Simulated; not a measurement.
# Al2Si4Ce4, PBE: a self-consistent calculation at fixed positions

Program: an electronic-structure code (development build), plane waves with its own PAW datasets. The cell is a known structure type with other elements put in, then strained and with its atoms displaced. It was generated, and needn't be a real material.

## Input

Lengths are in Å, energies in eV and positions fractional. Keys for the starting density, mixing and convergence are left out.

```yaml
crystal:
  lattice:
    - [7.104075, 0.00364, -0.008803]
    - [0.00364, 7.129044, 0.003281]
    - [-0.005499, 0.002049, 4.469208]
  atoms:
    - { symbol: Al, position: [0.996355, 0.986621, 0.020199] }
    - { symbol: Al, position: [0.511058, 0.484952, 0.010056] }
    - { symbol: Si, position: [0.414591, 0.870535, 0.981003] }
    - { symbol: Si, position: [0.125789, 0.368166, 0.954519] }
    - { symbol: Si, position: [0.639692, 0.123753, 0.996353] }
    - { symbol: Si, position: [0.864174, 0.63819, 0.022681] }
    - { symbol: Ce, position: [0.177258, 0.693033, 0.492514] }
    - { symbol: Ce, position: [0.320973, 0.180709, 0.519875] }
    - { symbol: Ce, position: [0.847254, 0.311013, 0.500885] }
    - { symbol: Ce, position: [0.67748, 0.803929, 0.554395] }
kpoints:
  mp_grid: { grid: [3, 3, 4], shift: [0.5, 0.5, 0.5] }
magnetization:
  spin_polarized: false
scf:
  occupations: { method: fermi_dirac, width: 0.0173 }
  lower_state_search: "off"
hamiltonian:
  pseudopotentials: { kind: paw }
  xc: pbe
basis:
  ecutwfc: 420
```

## Result

- Free energy: -29925.5709 eV per cell, -2992.5571 eV per atom (its zero depends on the PAW datasets)
- Energy extrapolated to zero smearing: -29925.5614 eV per cell
- Valence electrons: 70
- k-points at the start of the run: 18
- Spin: not polarised

Electrons near each atom are the smooth valence density's integral over a sphere (radii in Å: Al 1.40, Si 1.40, Ce 1.40). The spheres may overlap, only waves up to 11 Å⁻¹ are summed, and the values aren't ionic charges.

| Atom | Electrons |
|---|---|
| Al 1 | 1.97 |
| Al 2 | 1.93 |
| Si 3 | 3.41 |
| Si 4 | 3.34 |
| Si 5 | 3.39 |
| Si 6 | 3.38 |
| Ce 7 | 9.34 |
| Ce 8 | 9.37 |
| Ce 9 | 9.38 |
| Ce 10 | 9.46 |

Long-wave Fourier components of the smooth valence density, as its integral over the cell times exp(-iG·r), in electrons:

| h k l | d, Å | Re | Im |
|---|---|---|---|
| 0 1 0 | 7.129 | 0.56 | 0.60 |
| 1 0 0 | 7.104 | 0.98 | 0.40 |
| 1 1 0 | 5.035 | -8.52 | -1.59 |
| 1 -1 0 | 5.030 | -6.39 | 1.22 |
| 0 0 1 | 4.469 | -17.6 | 3.60 |
| 0 1 1 | 3.788 | -0.37 | 1.22 |
| 1 0 -1 | 3.787 | -0.55 | 3.01 |
| 0 1 -1 | 3.785 | 0.70 | -0.93 |
| 1 0 1 | 3.779 | -2.27 | 0.00 |
| 0 2 0 | 3.564 | -15.8 | -0.16 |
| 2 0 0 | 3.552 | -10.8 | 0.51 |
| 1 -1 -1 | 3.345 | 4.17 | -1.45 |
| 1 1 -1 | 3.344 | 1.63 | 4.30 |
| 1 1 1 | 3.341 | 2.84 | -1.84 |

This state isn't known to be the ground state.
